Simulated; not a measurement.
# Rb2YH4, PBE: a self-consistent calculation at fixed positions

Program: an electronic-structure code (development build), plane waves with its own PAW datasets. The cell is a known structure type with other elements put in, then strained and with its atoms displaced. It was generated, and needn't be a real material.

## Input

Lengths are in Å, energies in eV and positions fractional. Keys for the starting density, mixing and convergence are left out.

```yaml
crystal:
  lattice:
    - [0.108654, 4.631129, -0.072055]
    - [4.543585, 0.108654, 0.005438]
    - [2.317153, 2.488701, -7.555696]
  atoms:
    - { symbol: Rb, position: [0.312704, 0.334983, 0.312008] }
    - { symbol: Rb, position: [0.659155, 0.670733, 0.690519] }
    - { symbol: "Y", position: [0.014364, 0.988407, 0.006697] }
    - { symbol: H, position: [0.164402, 0.16023, 0.705921] }
    - { symbol: H, position: [0.850278, 0.847736, 0.308331] }
    - { symbol: H, position: [0.000998, 0.459132, 0.010571] }
    - { symbol: H, position: [0.519339, 0.008594, 0.001927] }
kpoints:
  mp_grid: { grid: [4, 4, 3], shift: [0.5, 0.5, 0.0] }
magnetization:
  spin_polarized: false
scf:
  occupations: { method: fermi_dirac }
  lower_state_search: "off"
hamiltonian:
  pseudopotentials: { kind: paw }
  xc: pbe
basis:
  ecutwfc: 420
```

## Result

- Free energy: -10448.3603 eV per cell, -1492.6229 eV per atom (its zero depends on the PAW datasets)
- Energy extrapolated to zero smearing: -10448.3094 eV per cell
- Valence electrons: 33
- k-points at the start of the run: 24
- Spin: not polarised

Electrons near each atom are the smooth valence density's integral over a sphere (radii in Å: Rb 1.40, Y 1.40, H 0.66). The spheres may overlap, only waves up to 11 Å⁻¹ are summed, and the values aren't ionic charges.

| Atom | Electrons |
|---|---|
| Rb 1 | 7.46 |
| Rb 2 | 7.45 |
| Y 3 | 8.77 |
| H 4 | 0.62 |
| H 5 | 0.62 |
| H 6 | 0.64 |
| H 7 | 0.63 |

Long-wave Fourier components of the smooth valence density, as its integral over the cell times exp(-iG·r), in electrons:

| h k l | d, Å | Re | Im |
|---|---|---|---|
| 0 0 1 | 7.520 | 5.14 | -0.40 |
| 1 0 1 | 4.461 | 0.73 | -1.65 |
| 1 0 0 | 4.383 | 2.83 | -1.08 |
| 0 1 0 | 4.350 | 2.49 | 0.29 |
| 0 1 1 | 4.342 | 1.06 | 0.06 |
| 0 0 2 | 3.760 | -0.95 | -0.43 |
| 1 0 2 | 3.454 | 13.4 | -0.14 |
| 0 1 -1 | 3.371 | 13.6 | 0.23 |
| 0 1 2 | 3.359 | 13.3 | -0.36 |
| 1 0 -1 | 3.347 | 13.5 | 0.78 |
| 1 1 1 | 3.320 | 15.1 | 0.02 |
| 1 -1 0 | 3.166 | 14.4 | 0.28 |
| 1 1 2 | 3.060 | 1.66 | -0.51 |
| 1 1 0 | 3.015 | -1.50 | -0.44 |

This state isn't known to be the ground state.
